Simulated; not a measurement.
# Bi4Se4Te2, a composed functional: a self-consistent calculation at fixed positions

Program: an electronic-structure code (development build), plane waves with its own PAW datasets. The cell is strained, with displaced atoms. It was generated, and needn't be a real material.

## Input

Lengths are in Å, energies in eV and positions fractional. Keys for the starting density, mixing and convergence are left out.

```yaml
crystal:
  lattice:
    - [6.198211, 3.692574, 0.094874]
    - [-2.198265, 3.921541, -0.068774]
    - [2.256054, 1.156159, 9.991374]
  atoms:
    - { symbol: Bi, position: [0.110825, 0.444241, 0.177392] }
    - { symbol: Bi, position: [0.580459, 0.081518, 0.203347] }
    - { symbol: Bi, position: [0.384147, 0.943769, 0.819533] }
    - { symbol: Bi, position: [0.922405, 0.438787, 0.77306] }
    - { symbol: Se, position: [0.29203, 0.521417, 0.622332] }
    - { symbol: Se, position: [0.803721, 0.038497, 0.647056] }
    - { symbol: Se, position: [0.258746, 0.996722, 0.356499] }
    - { symbol: Se, position: [0.714931, 0.538144, 0.370981] }
    - { symbol: Te, position: [0.989715, 0.988376, 0.015792] }
    - { symbol: Te, position: [0.465432, 0.523039, 0.994907] }
kpoints:
  mp_grid: { grid: [3, 4, 2], shift: [0.5, 0.0, 0.0] }
magnetization:
  spin_polarized: false
scf:
  occupations: { method: gaussian, width: 0.0418 }
  lower_state_search: "off"
hamiltonian:
  pseudopotentials: { kind: paw }
  xc:
    exchange: { pbe: { weight: 1.0, kappa: 0.884, mu: 0.2238 } }
    correlation: pbe
basis:
  ecutwfc: 420
```

## Result

- Free energy: -85487.9880 eV per cell, -8548.7988 eV per atom (its zero depends on the PAW datasets)
- Energy extrapolated to zero smearing: -85487.9880 eV per cell
- Valence electrons: 156
- k-points at the start of the run: 14
- Spin: not polarised

Electrons near each atom are the smooth valence density's integral over a sphere (radii in Å: Bi 1.40, Se 1.40, Te 1.40). The spheres may overlap, only waves up to 11 Å⁻¹ are summed, and the values aren't ionic charges.

| Atom | Electrons |
|---|---|
| Bi 1 | 12.71 |
| Bi 2 | 12.75 |
| Bi 3 | 12.69 |
| Bi 4 | 12.76 |
| Se 5 | 14.81 |
| Se 6 | 14.95 |
| Se 7 | 14.93 |
| Se 8 | 14.76 |
| Te 9 | 14.15 |
| Te 10 | 14.23 |

Long-wave Fourier components of the smooth valence density, as its integral over the cell times exp(-iG·r), in electrons:

| h k l | d, Å | Re | Im |
|---|---|---|---|
| 0 0 1 | 9.954 | 7.62 | -0.71 |
| 1 0 0 | 6.967 | -2.33 | -7.37 |
| 1 0 1 | 6.561 | -0.30 | 1.15 |
| 1 0 -1 | 5.119 | 3.07 | -11.3 |
| 0 0 2 | 4.977 | -16.5 | -4.82 |
| 1 0 2 | 4.660 | -1.19 | -16.3 |
| 0 1 0 | 4.492 | -0.40 | -4.66 |
| 0 1 -1 | 4.144 | 6.93 | 0.92 |
| 0 1 1 | 4.047 | -0.27 | -3.10 |
| 1 1 0 | 3.834 | 8.28 | -5.02 |
| 1 1 1 | 3.725 | -2.42 | 14.4 |
| 1 -1 0 | 3.719 | -3.99 | 8.62 |
| 1 -1 1 | 3.689 | -18.0 | -1.05 |
| 1 0 -2 | 3.629 | -2.66 | 7.65 |

This state isn't known to be the ground state.
